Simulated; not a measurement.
# K4HP2, r2SCAN0: a self-consistent calculation at fixed positions

Program: an electronic-structure code (development build), plane waves with its own PAW datasets. The cell is a known structure type with other elements put in, at an estimated volume. It was generated, and needn't be a real material.

## Input

Lengths are in Å, energies in eV and positions fractional. Keys for the starting density, mixing and convergence are left out.

```yaml
crystal:
  lattice:
    - [2.735939, 4.738785, 0.0]
    - [-2.735939, 4.738785, 0.0]
    - [0.0, -3.159187, 8.676587]
  atoms:
    - { symbol: K, position: [0.3891, 0.3891, 0.1673] }
    - { symbol: K, position: [0.6109, 0.6109, 0.8327] }
    - { symbol: H, position: [0.0, 0.0, 0.0] }
    - { symbol: P, position: [0.0883, 0.0883, 0.2649] }
    - { symbol: P, position: [0.9117, 0.9117, 0.7351] }
    - { symbol: K, position: [0.208, 0.208, 0.624] }
    - { symbol: K, position: [0.792, 0.792, 0.376] }
kpoints:
  mp_grid: { grid: [3, 3, 1], shift: [0, 0, 0] }
magnetization:
  spin_polarized: false
scf:
  occupations: { method: cold, width: 0.0196 }
hamiltonian:
  pseudopotentials: { kind: paw }
  xc: r2scan0
basis:
  ecutwfc: 500
```

## Result

The hybrid ran on the mesh above. Its free energy and density were then corrected to a 4×4×2 mesh, by adding the change that an r2SCAN run showed between the two meshes.

- Free energy: -7703.2994 eV per cell, -1100.4713 eV per atom (its zero depends on the PAW datasets)
- Valence electrons: 47
- k-points at the start of the run: 4
- Spin: not polarised

Electrons near each atom are the smooth valence density's integral over a sphere (radii in Å: K 1.40, H 0.66, P 1.39). The spheres may overlap, only waves up to 11 Å⁻¹ are summed, and the values aren't ionic charges.

| Atom | Electrons |
|---|---|
| K 1 | 7.84 |
| K 2 | 7.84 |
| H 3 | 0.47 |
| P 4 | 4.18 |
| P 5 | 4.18 |
| K 6 | 7.86 |
| K 7 | 7.86 |

Long-wave Fourier components of the smooth valence density, as its integral over the cell times exp(-iG·r), in electrons:

| h k l | d, Å | Re | Im |
|---|---|---|---|
| 0 0 1 | 8.677 | -3.46 | 0.00 |
| 1 0 0 | 4.662 | 0.03 | 0.00 |
| 0 1 0 | 4.662 | 0.03 | 0.00 |
| 1 1 -1 | 4.662 | 0.04 | 0.00 |
| 0 1 -1 | 4.453 | -5.23 | 0.00 |
| 1 0 -1 | 4.453 | -5.23 | 0.00 |
| 1 1 0 | 4.453 | -5.21 | 0.00 |
| 0 0 2 | 4.338 | -12.5 | 0.00 |
| 0 1 1 | 3.831 | -8.05 | 0.00 |
| 1 0 1 | 3.831 | -8.05 | 0.00 |
| 1 1 -2 | 3.831 | -8.04 | 0.00 |
| 0 1 -2 | 3.504 | 18.1 | 0.00 |
| 1 0 -2 | 3.504 | 18.1 | 0.00 |
| 1 1 1 | 3.504 | 18.0 | 0.00 |

This state isn't known to be the ground state.
